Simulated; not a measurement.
# V5Se8Hg, PBE: a self-consistent calculation at fixed positions

Program: an electronic-structure code (development build), plane waves with its own PAW datasets. The cell is a known structure type with other elements put in, then strained and with its atoms displaced. It was generated, and needn't be a real material.

## Input

Lengths are in Å, energies in eV and positions fractional. Keys for the starting density, mixing and convergence are left out.

```yaml
crystal:
  lattice:
    - [-0.022057, 3.492604, 0.067885]
    - [9.382874, -1.804709, -0.007801]
    - [2.179723, -0.182942, -8.684858]
  atoms:
    - { symbol: V, position: [0.495195, 0.001283, 0.496643] }
    - { symbol: Se, position: [0.249509, 0.513516, 0.661298] }
    - { symbol: Se, position: [0.744468, 0.482205, 0.333931] }
    - { symbol: Se, position: [0.582059, 0.173173, 0.684467] }
    - { symbol: Se, position: [0.410848, 0.831991, 0.310693] }
    - { symbol: V, position: [0.146432, 0.304743, 0.501017] }
    - { symbol: V, position: [0.877422, 0.713997, 0.492527] }
    - { symbol: Hg, position: [0.025466, 0.001255, 0.001773] }
    - { symbol: Se, position: [0.667893, 0.325647, 0.99871] }
    - { symbol: Se, position: [0.359476, 0.680007, 0.00234] }
    - { symbol: V, position: [0.80053, 0.577357, 0.859414] }
    - { symbol: V, position: [0.199198, 0.42385, 0.1415] }
    - { symbol: Se, position: [0.93062, 0.866312, 0.67965] }
    - { symbol: Se, position: [0.08981, 0.138531, 0.314734] }
kpoints:
  mp_grid: { grid: [5, 2, 2], shift: [0.0, 0.5, 0.5] }
magnetization:
  spin_polarized: false
scf:
  occupations: { method: fermi_dirac }
  lower_state_search: "off"
hamiltonian:
  pseudopotentials: { kind: paw }
  xc: pbe
basis:
  ecutwfc: 420
```

## Result

- Free energy: -72136.6611 eV per cell, -5152.6186 eV per atom (its zero depends on the PAW datasets)
- Energy extrapolated to zero smearing: -72136.4424 eV per cell
- Valence electrons: 213
- k-points at the start of the run: 10
- Spin: not polarised

Electrons near each atom are the smooth valence density's integral over a sphere (radii in Å: V 1.40, Se 1.40, Hg 1.40). The spheres may overlap, only waves up to 11 Å⁻¹ are summed, and the values aren't ionic charges.

| Atom | Electrons |
|---|---|
| V 1 | 12.27 |
| Se 2 | 15.06 |
| Se 3 | 15.12 |
| Se 4 | 15.03 |
| Se 5 | 15.08 |
| V 6 | 12.14 |
| V 7 | 12.12 |
| Hg 8 | 18.48 |
| Se 9 | 15.15 |
| Se 10 | 15.10 |
| V 11 | 12.20 |
| V 12 | 12.27 |
| Se 13 | 15.12 |
| Se 14 | 15.10 |

Long-wave Fourier components of the smooth valence density, as its integral over the cell times exp(-iG·r), in electrons:

| h k l | d, Å | Re | Im |
|---|---|---|---|
| 0 1 0 | 9.096 | -6.60 | -0.48 |
| 0 0 1 | 8.686 | -11.8 | -1.73 |
| 0 1 1 | 7.207 | -18.0 | -0.09 |
| 0 1 -1 | 5.641 | -4.97 | 0.58 |
| 0 2 0 | 4.548 | 12.7 | 3.42 |
| 0 2 1 | 4.498 | 21.8 | -2.29 |
| 0 1 2 | 4.347 | -4.75 | 0.68 |
| 0 0 2 | 4.343 | 20.7 | -0.77 |
| 0 2 -1 | 3.682 | -5.43 | -2.13 |
| 0 2 2 | 3.603 | 5.95 | 0.60 |
| 0 1 -2 | 3.597 | 12.0 | 1.07 |
| 1 -1 0 | 3.430 | 5.50 | -3.68 |
| 1 0 0 | 3.426 | 9.02 | -4.03 |
| 1 -1 -1 | 3.285 | -8.60 | 0.07 |

This state isn't known to be the ground state.
